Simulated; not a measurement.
# P4Nb4Zr4, r2SCAN: a self-consistent calculation at fixed positions

Program: an electronic-structure code (development build), plane waves with its own PAW datasets. The cell matches entry 1541205 of the Crystallography Open Database, at 1.017 times its volume per atom.

## Input

Lengths are in Å, energies in eV and positions fractional. Keys for the starting density, mixing and convergence are left out.

```yaml
crystal:
  lattice:
    - [6.924853, 0.0, 0.0]
    - [0.0, 3.590694, 0.0]
    - [0.0, 0.0, 8.383918]
  atoms:
    - { symbol: P, position: [0.2622, 0.25, 0.6426] }
    - { symbol: P, position: [0.2378, 0.75, 0.1426] }
    - { symbol: P, position: [0.7622, 0.25, 0.8574] }
    - { symbol: P, position: [0.7378, 0.75, 0.3574] }
    - { symbol: Nb, position: [0.13994, 0.25, 0.93965] }
    - { symbol: Nb, position: [0.36006, 0.75, 0.43965] }
    - { symbol: Nb, position: [0.63994, 0.25, 0.56035] }
    - { symbol: Nb, position: [0.86006, 0.75, 0.06035] }
    - { symbol: Zr, position: [0.0332, 0.25, 0.33141] }
    - { symbol: Zr, position: [0.4668, 0.75, 0.83141] }
    - { symbol: Zr, position: [0.5332, 0.25, 0.16859] }
    - { symbol: Zr, position: [0.9668, 0.75, 0.66859] }
kpoints:
  mp_grid: { grid: [3, 5, 2], shift: [0.5, 0.0, 0.0] }
magnetization:
  spin_polarized: false
scf:
  occupations: { method: fermi_dirac }
  lower_state_search: "off"
hamiltonian:
  pseudopotentials: { kind: paw }
  xc: r2scan
basis:
  ecutwfc: 500
```

## Result

- Free energy: -38085.8134 eV per cell, -3173.8178 eV per atom (its zero depends on the PAW datasets)
- Energy extrapolated to zero smearing: -38085.7370 eV per cell
- Valence electrons: 120
- k-points at the start of the run: 12
- Spin: not polarised

Electrons near each atom are the smooth valence density's integral over a sphere (radii in Å: P 1.39, Nb 1.40, Zr 1.40). The spheres may overlap, only waves up to 11 Å⁻¹ are summed, and the values aren't ionic charges.

| Atom | Electrons |
|---|---|
| P 1 | 4.96 |
| P 2 | 4.96 |
| P 3 | 4.96 |
| P 4 | 4.96 |
| Nb 5 | 11.51 |
| Nb 6 | 11.51 |
| Nb 7 | 11.51 |
| Nb 8 | 11.51 |
| Zr 9 | 10.07 |
| Zr 10 | 10.07 |
| Zr 11 | 10.07 |
| Zr 12 | 10.07 |

Long-wave Fourier components of the smooth valence density, as its integral over the cell times exp(-iG·r), in electrons:

| h k l | d, Å | Re | Im |
|---|---|---|---|
| 1 0 1 | 5.339 | 7.45 | 0.00 |
| 1 0 -1 | 5.339 | 7.45 | 0.00 |
| 0 0 2 | 4.192 | 7.14 | 0.00 |
| 1 0 2 | 3.586 | 12.8 | 0.00 |
| 1 0 -2 | 3.586 | -12.8 | 0.00 |
| 2 0 0 | 3.462 | 10.1 | 0.00 |
| 0 1 1 | 3.301 | -5.07 | 0.00 |
| 0 1 -1 | 3.301 | 5.07 | 0.00 |
| 2 0 1 | 3.200 | 0.62 | 0.00 |
| 2 0 -1 | 3.200 | -0.62 | 0.00 |
| 1 1 1 | 2.980 | -12.6 | 0.00 |
| 1 1 -1 | 2.980 | -12.6 | 0.00 |
| 1 -1 1 | 2.980 | 12.6 | 0.00 |
| 1 -1 -1 | 2.980 | 12.6 | 0.00 |

This state isn't known to be the ground state.
